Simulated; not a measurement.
# O6NiSr2Mo, r2SCAN: a self-consistent calculation at fixed positions

Program: an electronic-structure code (development build), plane waves with its own PAW datasets. The cell is a slab in vacuum. It was generated, and needn't be a real material.

## Input

Lengths are in Å, energies in eV and positions fractional. Keys for the starting density, mixing and convergence are left out.

```yaml
crystal:
  lattice:
    - [5.600523, 0.0, 0.0]
    - [0.124616, -7.71897, 0.0]
    - [0.0, 0.0, 18.64200868]
  atoms:
    - { symbol: O, position: [0.603199, 0.370913, 0.46527636] }
    - { symbol: O, position: [0.136869, 0.879027, 0.45595945] }
    - { symbol: O, position: [0.646617, 0.896095, 0.45669003] }
    - { symbol: O, position: [0.107064, 0.379137, 0.4648377] }
    - { symbol: O, position: [0.370415, 0.650912, 0.53124114] }
    - { symbol: O, position: [0.372959, 0.159667, 0.53434888] }
    - { symbol: Ni, position: [0.363566, 0.893215, 0.53612642] }
    - { symbol: Sr, position: [0.826749, 0.653193, 0.54404055] }
    - { symbol: Sr, position: [0.855037, 0.140766, 0.5322092] }
    - { symbol: Mo, position: [0.357987, 0.415383, 0.5305216] }
kpoints:
  mp_grid: { grid: [3, 3, 1], shift: [0.0, 0.0, 0.0] }
magnetization:
  spin_polarized: false
scf:
  occupations: { method: cold, width: 0.0948 }
  lower_state_search: "off"
hamiltonian:
  pseudopotentials: { kind: paw }
  xc: r2scan
efield:
  axis: 3
  dipole_correction: true
basis:
  ecutwfc: 500
```

## Result

- Free energy: -21328.4017 eV per cell, -2132.8402 eV per atom (its zero depends on the PAW datasets)
- Energy extrapolated to zero smearing: -21328.3901 eV per cell
- Valence electrons: 88
- k-points at the start of the run: 5
- Spin: not polarised

Electrons near each atom are the smooth valence density's integral over a sphere (radii in Å: O 0.95, Ni 1.38, Sr 1.40, Mo 1.40). The spheres may overlap, only waves up to 11 Å⁻¹ are summed, and the values aren't ionic charges.

| Atom | Electrons |
|---|---|
| O 1 | 5.58 |
| O 2 | 5.34 |
| O 3 | 5.36 |
| O 4 | 5.55 |
| O 5 | 5.76 |
| O 6 | 5.62 |
| Ni 7 | 17.69 |
| Sr 8 | 7.98 |
| Sr 9 | 7.98 |
| Mo 10 | 13.44 |

Long-wave Fourier components of the smooth valence density, as its integral over the cell times exp(-iG·r), in electrons:

| h k l | d, Å | Re | Im |
|---|---|---|---|
| 0 0 1 | 18.642 | -84.5 | 7.49 |
| 0 0 2 | 9.321 | 74.7 | -13.8 |
| 0 1 0 | 7.719 | 3.67 | 3.82 |
| 0 1 1 | 7.132 | -4.80 | -3.45 |
| 0 1 -1 | 7.132 | -2.29 | -3.59 |
| 0 0 3 | 6.214 | -60.4 | 18.1 |
| 0 1 2 | 5.945 | 5.56 | 2.23 |
| 0 1 -2 | 5.945 | 0.67 | 3.07 |
| 1 0 0 | 5.600 | -17.5 | -16.8 |
| 1 0 1 | 5.363 | 20.3 | 12.7 |
| 1 0 -1 | 5.363 | 13.7 | 20.0 |
| 0 1 3 | 4.840 | -5.81 | -0.24 |
| 0 1 -3 | 4.840 | 1.20 | -2.46 |
| 1 0 2 | 4.800 | -21.9 | -8.15 |

This state isn't known to be the ground state.
